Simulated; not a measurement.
# ICsCl2, a composed functional: a self-consistent calculation at fixed positions

Program: an electronic-structure code (development build), plane waves with its own PAW datasets. The cell is strained, with displaced atoms. It was generated, and needn't be a real material.

## Input

Lengths are in Å, energies in eV and positions fractional. Keys for the starting density, mixing and convergence are left out.

```yaml
crystal:
  lattice:
    - [5.611573, -0.196403, 0.108383]
    - [1.672151, 5.012365, 0.171077]
    - [1.910453, 1.32863, 5.077434]
  atoms:
    - { symbol: I, position: [0.500498, 0.499949, 0.495143] }
    - { symbol: Cs, position: [0.002897, 0.992516, 0.002396] }
    - { symbol: Cl, position: [0.292551, 0.296049, 0.291959] }
    - { symbol: Cl, position: [0.708335, 0.710099, 0.703781] }
kpoints:
  mp_grid: { grid: [2, 2, 2], shift: [0, 0, 0] }
magnetization:
  spin_polarized: false
scf:
  occupations: { method: fermi_dirac }
hamiltonian:
  pseudopotentials: { kind: paw }
  xc: { exchange: pbe, correlation: pbe, exx: { coeff: 0.069 } }
basis:
  ecutwfc: 420
```

## Result

The hybrid ran on the mesh above. Its free energy and density were then corrected to a 4×4×4 mesh, by adding the change that a PBE run showed between the two meshes.

- Free energy: -15349.7142 eV per cell, -3837.4286 eV per atom (its zero depends on the PAW datasets)
- Valence electrons: 40
- k-points at the start of the run: 8
- Spin: not polarised

Electrons near each atom are the smooth valence density's integral over a sphere (radii in Å: I 1.40, Cs 1.40, Cl 1.28). The spheres may overlap, only waves up to 11 Å⁻¹ are summed, and the values aren't ionic charges.

| Atom | Electrons |
|---|---|
| I 1 | 15.00 |
| Cs 2 | 6.68 |
| Cl 3 | 6.19 |
| Cl 4 | 6.18 |

Long-wave Fourier components of the smooth valence density, as its integral over the cell times exp(-iG·r), in electrons:

| h k l | d, Å | Re | Im |
|---|---|---|---|
| 1 0 0 | 5.174 | -10.9 | -0.04 |
| 0 0 1 | 4.999 | -11.0 | -0.53 |
| 0 1 0 | 4.846 | -10.8 | 0.33 |
| 1 0 1 | 4.230 | 9.06 | 0.09 |
| 0 1 1 | 4.140 | 8.98 | 0.59 |
| 1 1 1 | 4.083 | -0.69 | -0.35 |
| 1 1 0 | 3.902 | 8.57 | 0.27 |
| 1 -1 0 | 3.258 | 21.9 | -0.14 |
| 1 0 -1 | 3.181 | 21.3 | -0.48 |
| 0 1 -1 | 3.060 | 20.3 | -0.35 |
| 1 -1 -1 | 2.758 | -8.41 | 0.18 |
| 1 1 2 | 2.729 | 14.7 | 0.56 |
| 2 1 1 | 2.708 | 14.6 | 0.18 |
| 1 -1 1 | 2.702 | -8.22 | -0.48 |

This state isn't known to be the ground state.
